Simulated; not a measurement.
# Sr2MoMgO6, a composed functional: a self-consistent calculation at fixed positions

Program: an electronic-structure code (development build), plane waves with its own PAW datasets. The cell matches entry 4001302 of the Crystallography Open Database, at 1.034 times its volume per atom.

## Input

Lengths are in Å, energies in eV and positions fractional. Keys for the starting density, mixing and convergence are left out.

```yaml
crystal:
  lattice:
    - [-2.81226163, 2.81475919, 4.0037591]
    - [2.81613437, -2.81346491, 4.0037591]
    - [2.81263576, 2.81346491, -4.0037591]
  atoms:
    - { symbol: Sr, position: [0.2477, 0.7505, 0.501] }
    - { symbol: Sr, position: [0.7523, 0.2495, 0.499] }
    - { symbol: Mo, position: [0.0, 0.0, 0.0] }
    - { symbol: Mg, position: [0.5, 0.5, 0.0] }
    - { symbol: O, position: [0.25133, 0.23293, 0.9946] }
    - { symbol: O, position: [0.74867, 0.76707, 0.0054] }
    - { symbol: O, position: [0.20984, 0.26875, 0.48759] }
    - { symbol: O, position: [0.79016, 0.73125, 0.51241] }
    - { symbol: O, position: [0.27428, 0.78411, 0.04285] }
    - { symbol: O, position: [0.72572, 0.21589, 0.95715] }
kpoints:
  mp_grid: { grid: [4, 4, 5], shift: [0.5, 0.5, 0.0] }
magnetization:
  spin_polarized: false
scf:
  occupations: { method: fermi_dirac }
  lower_state_search: "off"
hamiltonian:
  pseudopotentials: { kind: paw }
  xc: { exchange: { slater: 0.85, b88: 0.15 }, correlation: lda }
basis:
  ecutwfc: 420
```

## Result

- Free energy: -17074.4757 eV per cell, -1707.4476 eV per atom (its zero depends on the PAW datasets)
- Energy extrapolated to zero smearing: -17074.4757 eV per cell
- Valence electrons: 80
- k-points at the start of the run: 40
- Spin: not polarised

Electrons near each atom are the smooth valence density's integral over a sphere (radii in Å: Sr 1.40, Mo 1.40, Mg 1.40, O 0.95). The spheres may overlap, only waves up to 11 Å⁻¹ are summed, and the values aren't ionic charges.

| Atom | Electrons |
|---|---|
| Sr 1 | 8.03 |
| Sr 2 | 8.03 |
| Mo 3 | 13.44 |
| Mg 4 | 9.89 |
| O 5 | 5.68 |
| O 6 | 5.68 |
| O 7 | 5.69 |
| O 8 | 5.69 |
| O 9 | 5.69 |
| O 10 | 5.69 |

Long-wave Fourier components of the smooth valence density, as the integral over the cell of the density times exp(-iG·r), in electrons:

| h k l | d, Å | Re | Im |
|---|---|---|---|
| 0 1 0 | 4.606 | 4.20 | 0.00 |
| 1 0 0 | 4.605 | 3.12 | 0.00 |
| 0 1 -1 | 4.604 | 4.32 | 0.00 |
| 1 0 -1 | 4.604 | 0.59 | 0.00 |
| 1 1 -1 | 4.004 | 15.5 | 0.00 |
| 0 0 1 | 3.980 | 15.1 | 0.00 |
| 1 -1 0 | 3.980 | 14.7 | 0.00 |
| 1 1 0 | 2.823 | 13.4 | 0.00 |
| 0 2 -1 | 2.823 | 13.7 | 0.00 |
| 2 0 -1 | 2.822 | 13.1 | 0.00 |
| 1 1 -2 | 2.822 | 13.7 | 0.00 |
| 1 -1 -1 | 2.814 | 14.6 | 0.00 |
| 1 -1 1 | 2.814 | 14.8 | 0.00 |
| 2 1 -1 | 2.412 | -0.87 | 0.00 |

This state isn't known to be the ground state.
